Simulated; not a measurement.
# InNPr3, a composed functional: a self-consistent calculation at fixed positions

Program: an electronic-structure code (development build), plane waves with its own PAW datasets. The cell is a known structure type with other elements put in, at an estimated volume. It was generated, and needn't be a real material.

## Input

Lengths are in Å, energies in eV and positions fractional. Keys for the starting density, mixing and convergence are left out.

```yaml
crystal:
  lattice:
    - [4.880439, 0.0, 0.0]
    - [0.0, 4.880439, 0.0]
    - [0.0, 0.0, 4.880439]
  atoms:
    - { symbol: In, position: [0.0, 0.0, 0.0] }
    - { symbol: "N", position: [0.5, 0.5, 0.5] }
    - { symbol: Pr, position: [0.5, 0.5, 0.0] }
    - { symbol: Pr, position: [0.0, 0.5, 0.5] }
    - { symbol: Pr, position: [0.5, 0.0, 0.5] }
kpoints:
  mp_grid: { grid: [4, 4, 4], shift: [0.5, 0.5, 0.5] }
magnetization:
  spin_polarized: false
scf:
  occupations: { method: fermi_dirac }
  lower_state_search: standard
hamiltonian:
  pseudopotentials: { kind: paw }
  xc: { exchange: r2scan, correlation: pbe }
basis:
  ecutwfc: 500
```

## Result

- Free energy: -26840.9741 eV per cell, -5368.1948 eV per atom (its zero depends on the PAW datasets)
- Energy extrapolated to zero smearing: -26840.7247 eV per cell
- Valence electrons: 57
- k-points at the start of the run: 4
- Spin: not polarised

Electrons near each atom are the smooth valence density's integral over a sphere (radii in Å: In 1.40, N 1.02, Pr 1.40). The spheres may overlap, only waves up to 11 Å⁻¹ are summed, and the values aren't ionic charges.

| Atom | Electrons |
|---|---|
| In 1 | 11.54 |
| N 2 | 4.94 |
| Pr 3 | 10.50 |
| Pr 4 | 10.50 |
| Pr 5 | 10.50 |

Long-wave Fourier components of the smooth valence density, as its integral over the cell times exp(-iG·r), in electrons:

| h k l | d, Å | Re | Im |
|---|---|---|---|
| 0 0 1 | 4.880 | -3.07 | 0.00 |
| 0 1 0 | 4.880 | -3.07 | 0.00 |
| 1 0 0 | 4.880 | -3.07 | 0.00 |
| 0 1 1 | 3.451 | 5.73 | 0.00 |
| 0 1 -1 | 3.451 | 5.73 | 0.00 |
| 1 0 1 | 3.451 | 5.73 | 0.00 |
| 1 0 -1 | 3.451 | 5.73 | 0.00 |
| 1 1 0 | 3.451 | 5.73 | 0.00 |
| 1 -1 0 | 3.451 | 5.73 | 0.00 |
| 1 1 1 | 2.818 | 18.9 | 0.00 |
| 1 1 -1 | 2.818 | 18.9 | 0.00 |
| 1 -1 1 | 2.818 | 18.9 | 0.00 |
| 1 -1 -1 | 2.818 | 18.9 | 0.00 |
| 0 0 2 | 2.440 | 20.7 | 0.00 |

This state isn't known to be the ground state.
